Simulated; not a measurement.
# Hg6Nd2, PBE: a self-consistent calculation at fixed positions

Program: an electronic-structure code (development build), plane waves with its own PAW datasets. The cell is a known structure type with other elements put in, then strained and with its atoms displaced. It was generated, and needn't be a real material.

## Input

Lengths are in Å, energies in eV and positions fractional. Keys for the starting density, mixing and convergence are left out.

```yaml
crystal:
  lattice:
    - [6.455105, -0.012126, -0.033343]
    - [-3.238054, 5.521203, 0.018093]
    - [-0.02493, 0.001227, 4.779395]
  atoms:
    - { symbol: Hg, position: [0.814619, 0.65632, 0.255533] }
    - { symbol: Hg, position: [0.153213, 0.819549, 0.734759] }
    - { symbol: Hg, position: [0.331762, 0.162262, 0.241164] }
    - { symbol: Hg, position: [0.162923, 0.335478, 0.770546] }
    - { symbol: Hg, position: [0.831105, 0.156669, 0.241428] }
    - { symbol: Hg, position: [0.652812, 0.831009, 0.739205] }
    - { symbol: Nd, position: [0.335137, 0.662906, 0.251567] }
    - { symbol: Nd, position: [0.655456, 0.329867, 0.762294] }
kpoints:
  mp_grid: { grid: [3, 3, 4], shift: [0.0, 0.0, 0.0] }
magnetization:
  spin_polarized: false
scf:
  occupations: { method: fermi_dirac }
  lower_state_search: "off"
hamiltonian:
  pseudopotentials: { kind: paw }
  xc: pbe
basis:
  ecutwfc: 420
```

## Result

- Free energy: -97541.0628 eV per cell, -12192.6329 eV per atom (its zero depends on the PAW datasets)
- Energy extrapolated to zero smearing: -97540.4336 eV per cell
- Valence electrons: 148
- k-points at the start of the run: 19
- Spin: not polarised

Electrons near each atom are the smooth valence density's integral over a sphere (radii in Å: Hg 1.40, Nd 1.40). The spheres may overlap, only waves up to 11 Å⁻¹ are summed, and the values aren't ionic charges.

| Atom | Electrons |
|---|---|
| Hg 1 | 18.74 |
| Hg 2 | 18.73 |
| Hg 3 | 18.74 |
| Hg 4 | 18.74 |
| Hg 5 | 18.73 |
| Hg 6 | 18.76 |
| Nd 7 | 11.68 |
| Nd 8 | 11.67 |

Long-wave Fourier components of the smooth valence density, as its integral over the cell times exp(-iG·r), in electrons:

| h k l | d, Å | Re | Im |
|---|---|---|---|
| 1 -1 0 | 5.580 | 6.66 | 1.57 |
| 1 0 0 | 5.562 | 3.98 | 0.78 |
| 0 1 0 | 5.515 | 4.93 | 0.91 |
| 0 0 1 | 4.779 | 1.34 | -0.23 |
| 1 -1 -1 | 3.647 | 11.3 | 4.08 |
| 1 0 -1 | 3.640 | -11.5 | -2.49 |
| 1 -1 1 | 3.614 | -9.97 | -0.65 |
| 0 1 1 | 3.613 | -12.6 | -7.42 |
| 0 1 -1 | 3.611 | 10.3 | -4.62 |
| 1 0 1 | 3.609 | 11.9 | 0.23 |
| 2 -1 0 | 3.227 | -12.3 | 0.91 |
| 1 -2 0 | 3.200 | -12.1 | 2.07 |
| 1 1 0 | 3.190 | -12.2 | -0.38 |
| 2 -2 0 | 2.790 | -44.1 | -1.21 |

This state isn't known to be the ground state.
